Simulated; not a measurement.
# TaF3Hf2Te2Ge2, r2SCAN: a self-consistent calculation at fixed positions

Program: an electronic-structure code (development build), plane waves with its own PAW datasets. The cell is a stack of two films. It was generated, and needn't be a real material.

## Input

Lengths are in Å, energies in eV and positions fractional. Keys for the starting density, mixing and convergence are left out.

```yaml
crystal:
  lattice:
    - [3.938556, 0.027931, -0.030987]
    - [0.027931, 3.874999, 0.067268]
    - [-0.10519, 0.228351, 13.300208]
  atoms:
    - { symbol: Ta, position: [0.360751, 0.103633, 0.226466] }
    - { symbol: F, position: [0.378096, 0.622066, 0.22459] }
    - { symbol: F, position: [0.373658, 0.112791, 0.070703] }
    - { symbol: F, position: [0.848243, 0.089781, 0.215938] }
    - { symbol: Hf, position: [0.51944, 0.099975, 0.557982] }
    - { symbol: Hf, position: [0.99614, 0.586532, 0.887452] }
    - { symbol: Te, position: [0.517651, 0.071779, 0.792137] }
    - { symbol: Te, position: [0.996329, 0.562804, 0.646087] }
    - { symbol: Ge, position: [0.508218, 0.594714, 0.396996] }
    - { symbol: Ge, position: [0.020563, 0.086654, 0.404346] }
kpoints:
  mp_grid: { grid: [5, 5, 2], shift: [0.5, 0.5, 0.5] }
magnetization:
  spin_polarized: false
scf:
  occupations: { method: fermi_dirac }
  lower_state_search: "off"
hamiltonian:
  pseudopotentials: { kind: paw }
  xc: r2scan
basis:
  ecutwfc: 500
```

## Result

- Free energy: -66436.2740 eV per cell, -6643.6274 eV per atom (its zero depends on the PAW datasets)
- Energy extrapolated to zero smearing: -66436.1728 eV per cell
- Valence electrons: 146
- k-points at the start of the run: 25
- Spin: not polarised

Electrons near each atom are the smooth valence density's integral over a sphere (radii in Å: Ta 1.40, F 0.96, Hf 1.40, Te 1.40, Ge 1.40). The spheres may overlap, only waves up to 11 Å⁻¹ are summed, and the values aren't ionic charges.

| Atom | Electrons |
|---|---|
| Ta 1 | 11.72 |
| F 2 | 6.90 |
| F 3 | 6.69 |
| F 4 | 6.86 |
| Hf 5 | 23.88 |
| Hf 6 | 23.68 |
| Te 7 | 14.22 |
| Te 8 | 14.28 |
| Ge 9 | 13.00 |
| Ge 10 | 13.04 |

Long-wave Fourier components of the smooth valence density, as its integral over the cell times exp(-iG·r), in electrons:

| h k l | d, Å | Re | Im |
|---|---|---|---|
| 0 0 1 | 13.293 | -21.4 | 7.92 |
| 0 0 2 | 6.646 | -5.08 | 12.2 |
| 0 0 3 | 4.431 | -20.3 | 23.1 |
| 1 0 0 | 3.938 | -10.6 | -6.38 |
| 0 1 0 | 3.873 | 11.3 | -9.62 |
| 1 0 -1 | 3.792 | 29.1 | -17.6 |
| 1 0 1 | 3.759 | 8.25 | 6.84 |
| 0 1 1 | 3.753 | -19.9 | -2.50 |
| 0 1 -1 | 3.684 | -7.32 | 22.5 |
| 1 0 -2 | 3.412 | 1.42 | -16.9 |
| 0 1 2 | 3.398 | -14.6 | -21.0 |
| 1 0 2 | 3.364 | -3.94 | 22.2 |
| 0 0 4 | 3.323 | -22.7 | 1.46 |
| 0 1 -2 | 3.297 | 16.3 | 14.0 |

This state isn't known to be the ground state.
